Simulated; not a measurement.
# Ba2In4Ir2, a composed functional: a self-consistent calculation at fixed positions

Program: an electronic-structure code (development build), plane waves with its own PAW datasets. The cell is strained, with displaced atoms. It was generated, and needn't be a real material.

## Input

Lengths are in Å, energies in eV and positions fractional. Keys for the starting density, mixing and convergence are left out.

```yaml
crystal:
  lattice:
    - [4.521787, 0.035858, 0.04855]
    - [2.21433, -5.735013, 0.092395]
    - [-0.088273, 0.095378, -8.450326]
  atoms:
    - { symbol: Ba, position: [0.041743, 0.88136, 0.740562] }
    - { symbol: Ba, position: [0.945995, 0.099713, 0.252812] }
    - { symbol: In, position: [0.330062, 0.322801, 0.943182] }
    - { symbol: In, position: [0.673532, 0.658619, 0.446479] }
    - { symbol: In, position: [0.662904, 0.668632, 0.058643] }
    - { symbol: In, position: [0.322268, 0.335921, 0.551255] }
    - { symbol: Ir, position: [0.79365, 0.440171, 0.751819] }
    - { symbol: Ir, position: [0.2112, 0.56592, 0.249517] }
kpoints:
  mp_grid: { grid: [3, 2, 1], shift: [0, 0, 0] }
magnetization:
  spin_polarized: false
scf:
  occupations: { method: gaussian, width: 0.049 }
hamiltonian:
  pseudopotentials: { kind: paw }
  xc:
    exchange: hjs_pbesol
    correlation: pbesol
    exx: { coeff: 0.185, omega: 0.2 }
basis:
  ecutwfc: 420
```

## Result

The hybrid ran on the mesh above. Its free energy and density were then corrected to a 4×3×2 mesh, by adding the change that a PBEsol run showed between the two meshes.

- Free energy: -57593.5606 eV per cell, -7199.1951 eV per atom (its zero depends on the PAW datasets)
- Valence electrons: 106
- k-points at the start of the run: 4
- Spin: not polarised

Electrons near each atom are the smooth valence density's integral over a sphere (radii in Å: Ba 1.40, In 1.40, Ir 1.40). The spheres may overlap, only waves up to 11 Å⁻¹ are summed, and the values aren't ionic charges.

| Atom | Electrons |
|---|---|
| Ba 1 | 7.38 |
| Ba 2 | 7.39 |
| In 3 | 11.45 |
| In 4 | 11.49 |
| In 5 | 11.46 |
| In 6 | 11.47 |
| Ir 7 | 15.89 |
| Ir 8 | 15.90 |

Long-wave Fourier components of the smooth valence density, as its integral over the cell times exp(-iG·r), in electrons:

| h k l | d, Å | Re | Im |
|---|---|---|---|
| 0 0 1 | 8.447 | -0.70 | -0.30 |
| 0 1 0 | 5.751 | -37.9 | 0.71 |
| 0 1 -1 | 4.806 | -14.0 | 0.00 |
| 0 1 1 | 4.703 | 15.5 | -0.57 |
| 1 0 0 | 4.231 | -1.19 | -0.02 |
| 0 0 2 | 4.224 | -7.42 | -0.19 |
| 1 1 0 | 4.184 | -6.64 | 0.07 |
| 1 0 -1 | 3.800 | 8.82 | -0.70 |
| 1 1 -1 | 3.792 | -10.5 | 1.13 |
| 1 0 1 | 3.766 | -10.9 | 0.82 |
| 1 1 1 | 3.708 | 9.56 | -1.87 |
| 0 1 -2 | 3.443 | -0.22 | -0.95 |
| 0 1 2 | 3.367 | 3.18 | -1.60 |
| 1 1 -2 | 3.015 | -21.4 | -0.36 |

This state isn't known to be the ground state.
